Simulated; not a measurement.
# Yb2P4K4, PBE +U: a self-consistent calculation at fixed positions

Program: an electronic-structure code (development build), plane waves with its own PAW datasets. The cell is a known structure type with other elements put in, at an estimated volume. It was generated, and needn't be a real material.

## Input

Lengths are in Å, energies in eV and positions fractional. Keys for the starting density, mixing and convergence are left out.

```yaml
crystal:
  lattice:
    - [4.5211511, 4.5211511, 0.0]
    - [6.78172715, 2.26057605, -5.49914405]
    - [2.26057605, 6.78172715, -5.49914405]
  atoms:
    - { symbol: Yb, position: [0.0, 0.0, 0.0] }
    - { symbol: Yb, position: [0.5, 0.5, 0.5] }
    - { symbol: P, position: [0.25, 0.125, 0.125] }
    - { symbol: P, position: [0.75, 0.625, 0.625] }
    - { symbol: P, position: [0.25, 0.375, 0.375] }
    - { symbol: P, position: [0.75, 0.875, 0.875] }
    - { symbol: K, position: [0.25, 0.0, 0.5] }
    - { symbol: K, position: [0.75, 0.5, 0.0] }
    - { symbol: K, position: [0.25, 0.5, 0.0] }
    - { symbol: K, position: [0.75, 0.0, 0.5] }
kpoints:
  mp_grid: { grid: [4, 3, 3], shift: [0.0, 0.0, 0.0] }
magnetization:
  spin_polarized: true
scf:
  occupations: { method: fermi_dirac }
hamiltonian:
  pseudopotentials: { kind: paw }
  xc: pbe
  hubbard:
    projectors: all-electron-ortho-atomic
    sites: [{ species: Yb, l: f, u_eff: 6.54 }]
basis:
  ecutwfc: 420
```

## Result

- Free energy: -36756.9070 eV per cell, -3675.6907 eV per atom (its zero depends on the PAW datasets)
- Energy extrapolated to zero smearing: -36756.8062 eV per cell
- Valence electrons: 104
- k-points at the start of the run: 14
- Spin: collinear, with every site's spin moment under 0.01 μB

Electrons near each atom are the smooth valence density's integral over a sphere (radii in Å: Yb 1.40, P 1.39, K 1.40). The spheres may overlap, only waves up to 11 Å⁻¹ are summed, and the values aren't ionic charges.

| Atom | Electrons |
|---|---|
| Yb 1 | 21.99 |
| Yb 2 | 21.99 |
| P 3 | 4.45 |
| P 4 | 4.45 |
| P 5 | 4.45 |
| P 6 | 4.45 |
| K 7 | 8.24 |
| K 8 | 8.24 |
| K 9 | 8.24 |
| K 10 | 8.24 |

Long-wave Fourier components of the smooth valence density, as its integral over the cell times exp(-iG·r), in electrons:

| h k l | d, Å | Re | Im |
|---|---|---|---|
| 0 1 1 | 5.499 | 12.6 | 0.00 |
| 1 0 1 | 4.182 | 29.6 | 0.00 |
| 1 1 2 | 4.182 | 29.6 | 0.00 |
| 1 2 1 | 4.182 | 29.6 | 0.00 |
| 1 1 0 | 4.182 | 29.6 | 0.00 |
| 0 1 -1 | 3.197 | 20.8 | 0.00 |
| 2 2 2 | 3.197 | 20.8 | 0.00 |
| 1 2 3 | 2.848 | 37.1 | 0.00 |
| 1 3 2 | 2.848 | 37.1 | 0.00 |
| 1 -1 0 | 2.848 | 37.1 | 0.00 |
| 1 0 -1 | 2.848 | 37.1 | 0.00 |
| 0 0 2 | 2.764 | 50.0 | 0.00 |
| 0 2 0 | 2.764 | 50.0 | 0.00 |
| 2 3 3 | 2.764 | 50.0 | 0.00 |

This state isn't known to be the ground state.
